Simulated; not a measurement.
# RuBi2Hf2, PBE: a self-consistent calculation at fixed positions

Program: an electronic-structure code (development build), plane waves with its own PAW datasets. The cell is a known structure type with other elements put in, then strained and with its atoms displaced. It was generated, and needn't be a real material.

## Input

Lengths are in Å, energies in eV and positions fractional. Keys for the starting density, mixing and convergence are left out.

```yaml
crystal:
  lattice:
    - [0.77406, -3.903365, 0.037143]
    - [0.798734, -1.824285, -3.280484]
    - [8.973569, 4.099897, 0.011226]
  atoms:
    - { symbol: Ru, position: [0.98543, 0.039492, 0.995555] }
    - { symbol: Bi, position: [0.747304, 0.617563, 0.177] }
    - { symbol: Bi, position: [0.198367, 0.381958, 0.811021] }
    - { symbol: Hf, position: [0.589957, 0.223119, 0.383637] }
    - { symbol: Hf, position: [0.464732, 0.770826, 0.644016] }
kpoints:
  mp_grid: { grid: [5, 6, 2], shift: [0.5, 0.5, 0.0] }
magnetization:
  spin_polarized: false
scf:
  occupations: { method: fermi_dirac }
  lower_state_search: "off"
hamiltonian:
  pseudopotentials: { kind: paw }
  xc: pbe
basis:
  ecutwfc: 420
```

## Result

- Free energy: -62111.1292 eV per cell, -12422.2258 eV per atom (its zero depends on the PAW datasets)
- Energy extrapolated to zero smearing: -62111.0375 eV per cell
- Valence electrons: 98
- k-points at the start of the run: 30
- Spin: not polarised

Electrons near each atom are the smooth valence density's integral over a sphere (radii in Å: Ru 1.40, Bi 1.40, Hf 1.40). The spheres may overlap, only waves up to 11 Å⁻¹ are summed, and the values aren't ionic charges.

| Atom | Electrons |
|---|---|
| Ru 1 | 14.97 |
| Bi 2 | 13.03 |
| Bi 3 | 13.19 |
| Hf 4 | 23.74 |
| Hf 5 | 23.97 |

Long-wave Fourier components of the smooth valence density, as its integral over the cell times exp(-iG·r), in electrons:

| h k l | d, Å | Re | Im |
|---|---|---|---|
| 0 0 1 | 9.524 | -7.21 | 3.81 |
| 0 0 2 | 4.762 | -4.73 | 0.01 |
| 1 0 -1 | 3.435 | 8.97 | -2.42 |
| 1 1 0 | 3.350 | 5.76 | -5.48 |
| 1 0 0 | 3.330 | -20.4 | 7.24 |
| 1 1 -1 | 3.303 | -17.3 | 0.84 |
| 0 1 0 | 3.300 | 2.82 | -2.46 |
| 0 1 1 | 3.247 | -14.4 | -0.09 |
| 0 0 3 | 3.175 | 21.1 | -8.10 |
| 1 0 -2 | 3.141 | 11.9 | -0.99 |
| 1 1 1 | 3.034 | 14.2 | -8.75 |
| 0 1 -1 | 3.004 | 16.1 | 0.09 |
| 1 1 -2 | 2.933 | 56.8 | 0.16 |
| 1 0 1 | 2.915 | 53.6 | -3.75 |

This state isn't known to be the ground state.
